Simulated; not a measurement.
# O, PBE: a self-consistent calculation at fixed positions

Program: an electronic-structure code (development build), plane waves with its own PAW datasets. The system is an isolated atom, molecule or cluster in a periodic box.

## Input

Lengths are in Å, energies in eV and positions fractional. Keys for the starting density, mixing and convergence are left out.

```yaml
crystal:
  lattice:
    - [9.826059, 0.0, 0.0]
    - [0.0, 10.672463, 0.0]
    - [0.0, 0.0, 11.653316]
  atoms:
    - { symbol: O, position: [0.473126, 0.241912, 0.676044] }
kpoints:
  mp_grid: { grid: [1, 1, 1], shift: [0.0, 0.0, 0.0] }
magnetization:
  spin_polarized: false
scf:
  occupations: { method: fermi_dirac }
  lower_state_search: "off"
hamiltonian:
  pseudopotentials: { kind: paw }
  xc: pbe
basis:
  ecutwfc: 420
```

## Result

- Free energy: -560.3393 eV per cell, -560.3393 eV per atom (its zero depends on the PAW datasets)
- Energy extrapolated to zero smearing: -560.1483 eV per cell
- Valence electrons: 6
- k-points at the start of the run: 1
- Spin: not polarised

Electrons near each atom are the smooth valence density's integral over a sphere (radii in Å: O 0.95). The spheres may overlap, only waves up to 11 Å⁻¹ are summed, and the values aren't ionic charges.

| Atom | Electrons |
|---|---|
| O 1 | 5.00 |

Long-wave Fourier components of the smooth valence density, as its integral over the cell times exp(-iG·r), in electrons:

| h k l | d, Å | Re | Im |
|---|---|---|---|
| 0 0 1 | 11.653 | -2.62 | 5.22 |
| 0 1 0 | 10.672 | 0.29 | -5.81 |
| 1 0 0 | 9.826 | -5.70 | -0.97 |
| 0 1 1 | 7.870 | 4.93 | 2.79 |
| 0 1 -1 | 7.870 | -5.19 | 2.28 |
| 1 0 1 | 7.512 | 3.34 | -4.54 |
| 1 0 -1 | 7.512 | 1.64 | 5.39 |
| 1 1 0 | 7.229 | -1.22 | 5.47 |
| 1 -1 0 | 7.229 | 0.66 | -5.57 |
| 1 1 1 | 6.143 | -4.24 | -3.45 |
| 1 1 -1 | 6.143 | 5.30 | -1.33 |
| 1 -1 1 | 6.143 | 4.56 | 3.01 |
| 1 -1 -1 | 6.143 | -5.14 | 1.86 |
| 0 0 2 | 5.827 | -3.24 | -4.34 |

This state isn't known to be the ground state.
